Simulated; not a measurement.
# P2Cu2Sr, r2SCAN: a self-consistent calculation at fixed positions

Program: an electronic-structure code (development build), plane waves with its own PAW datasets. The cell is a known structure type with other elements put in, at an estimated volume. It was generated, and needn't be a real material.

## Input

Lengths are in Å, energies in eV and positions fractional. Keys for the starting density, mixing and convergence are left out.

```yaml
crystal:
  lattice:
    - [0.0, 4.257948, 0.0]
    - [4.257948, 0.0, 0.0]
    - [2.128974, 2.128974, -5.230692]
  atoms:
    - { symbol: P, position: [0.388, 0.388, 0.224] }
    - { symbol: P, position: [0.612, 0.612, 0.776] }
    - { symbol: Cu, position: [0.75, 0.25, 0.5] }
    - { symbol: Cu, position: [0.25, 0.75, 0.5] }
    - { symbol: Sr, position: [0.0, 0.0, 0.0] }
kpoints:
  mp_grid: { grid: [5, 5, 4], shift: [0.5, 0.5, 0.0] }
magnetization:
  spin_polarized: false
scf:
  occupations: { method: gaussian, width: 0.0699 }
  lower_state_search: "off"
hamiltonian:
  pseudopotentials: { kind: paw }
  xc: r2scan
basis:
  ecutwfc: 500
```

## Result

- Free energy: -18338.6283 eV per cell, -3667.7257 eV per atom (its zero depends on the PAW datasets)
- Energy extrapolated to zero smearing: -18338.6282 eV per cell
- Valence electrons: 58
- k-points at the start of the run: 33
- Spin: not polarised

Electrons near each atom are the smooth valence density's integral over a sphere (radii in Å: P 1.39, Cu 1.40, Sr 1.40). The spheres may overlap, only waves up to 11 Å⁻¹ are summed, and the values aren't ionic charges.

| Atom | Electrons |
|---|---|
| P 1 | 4.60 |
| P 2 | 4.60 |
| Cu 3 | 18.38 |
| Cu 4 | 18.38 |
| Sr 5 | 8.00 |

Long-wave Fourier components of the smooth valence density, as its integral over the cell times exp(-iG·r), in electrons:

| h k l | d, Å | Re | Im |
|---|---|---|---|
| 0 0 1 | 5.231 | -26.0 | 0.00 |
| 0 1 0 | 3.944 | 1.78 | 0.00 |
| 0 1 1 | 3.944 | 1.78 | 0.00 |
| 1 0 0 | 3.944 | 1.78 | 0.00 |
| 1 0 1 | 3.944 | 1.78 | 0.00 |
| 1 1 1 | 3.011 | -21.1 | 0.00 |
| 1 -1 0 | 3.011 | -21.2 | 0.00 |
| 0 1 2 | 2.698 | 5.47 | 0.00 |
| 0 1 -1 | 2.698 | 5.47 | 0.00 |
| 1 0 2 | 2.698 | 5.47 | 0.00 |
| 1 0 -1 | 2.698 | 5.47 | 0.00 |
| 0 0 2 | 2.615 | 28.5 | 0.00 |
| 1 1 0 | 2.609 | 31.5 | 0.00 |
| 1 1 2 | 2.609 | 31.5 | 0.00 |

This state isn't known to be the ground state.
